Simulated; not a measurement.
# Rh3Hf, r2SCAN with spin-orbit coupling: a self-consistent calculation at fixed positions

Program: an electronic-structure code (development build), plane waves with its own PAW datasets. The cell matches entry 1537856 of the Crystallography Open Database, at 1.021 times its volume per atom.

## Input

Lengths are in Å, energies in eV and positions fractional. Keys for the starting density, mixing and convergence are left out.

```yaml
crystal:
  lattice:
    - [3.93818, 0.0, 0.0]
    - [0.0, 3.93818, 0.0]
    - [0.0, 0.0, 3.93818]
  atoms:
    - { symbol: Rh, position: [0.0, 0.5, 0.5] }
    - { symbol: Rh, position: [0.5, 0.0, 0.5] }
    - { symbol: Rh, position: [0.5, 0.5, 0.0] }
    - { symbol: Hf, position: [0.0, 0.0, 0.0] }
kpoints:
  mp_grid: { grid: [5, 5, 5], shift: [0.5, 0.5, 0.5] }
magnetization:
  noncollinear: true
  spin_orbit: true
scf:
  occupations: { method: fermi_dirac, width: 0.0234 }
hamiltonian:
  pseudopotentials: { kind: paw_fr }
  xc: r2scan
basis:
  ecutwfc: 500
```

## Result

- Free energy: -34935.8119 eV per cell, -8733.9530 eV per atom (its zero depends on the PAW datasets)
- Energy extrapolated to zero smearing: -34935.8064 eV per cell
- Valence electrons: 77
- k-points at the start of the run: 10
- Spin: spinor wavefunctions, with every site's spin moment under 0.01 μB

Electrons near each atom are the smooth valence density's integral over a sphere (radii in Å: Rh 1.40, Hf 1.40). The spheres may overlap, only waves up to 11 Å⁻¹ are summed, and the values aren't ionic charges.

| Atom | Electrons |
|---|---|
| Rh 1 | 16.42 |
| Rh 2 | 16.42 |
| Rh 3 | 16.42 |
| Hf 4 | 24.13 |

Long-wave Fourier components of the smooth valence density, as its integral over the cell times exp(-iG·r), in electrons:

| h k l | d, Å | Re | Im |
|---|---|---|---|
| 0 0 1 | 3.938 | 7.30 | 0.00 |
| 0 1 0 | 3.938 | 7.30 | 0.00 |
| 1 0 0 | 3.938 | 7.30 | 0.00 |
| 0 1 1 | 2.785 | 6.46 | 0.00 |
| 0 1 -1 | 2.785 | 6.46 | 0.00 |
| 1 0 1 | 2.785 | 6.46 | 0.00 |
| 1 0 -1 | 2.785 | 6.46 | 0.00 |
| 1 1 0 | 2.785 | 6.46 | 0.00 |
| 1 -1 0 | 2.785 | 6.46 | 0.00 |
| 1 1 1 | 2.274 | 37.8 | 0.00 |
| 1 1 -1 | 2.274 | 37.8 | 0.00 |
| 1 -1 1 | 2.274 | 37.8 | 0.00 |
| 1 -1 -1 | 2.274 | 37.8 | 0.00 |
| 0 0 2 | 1.969 | 31.4 | 0.00 |

This state isn't known to be the ground state.
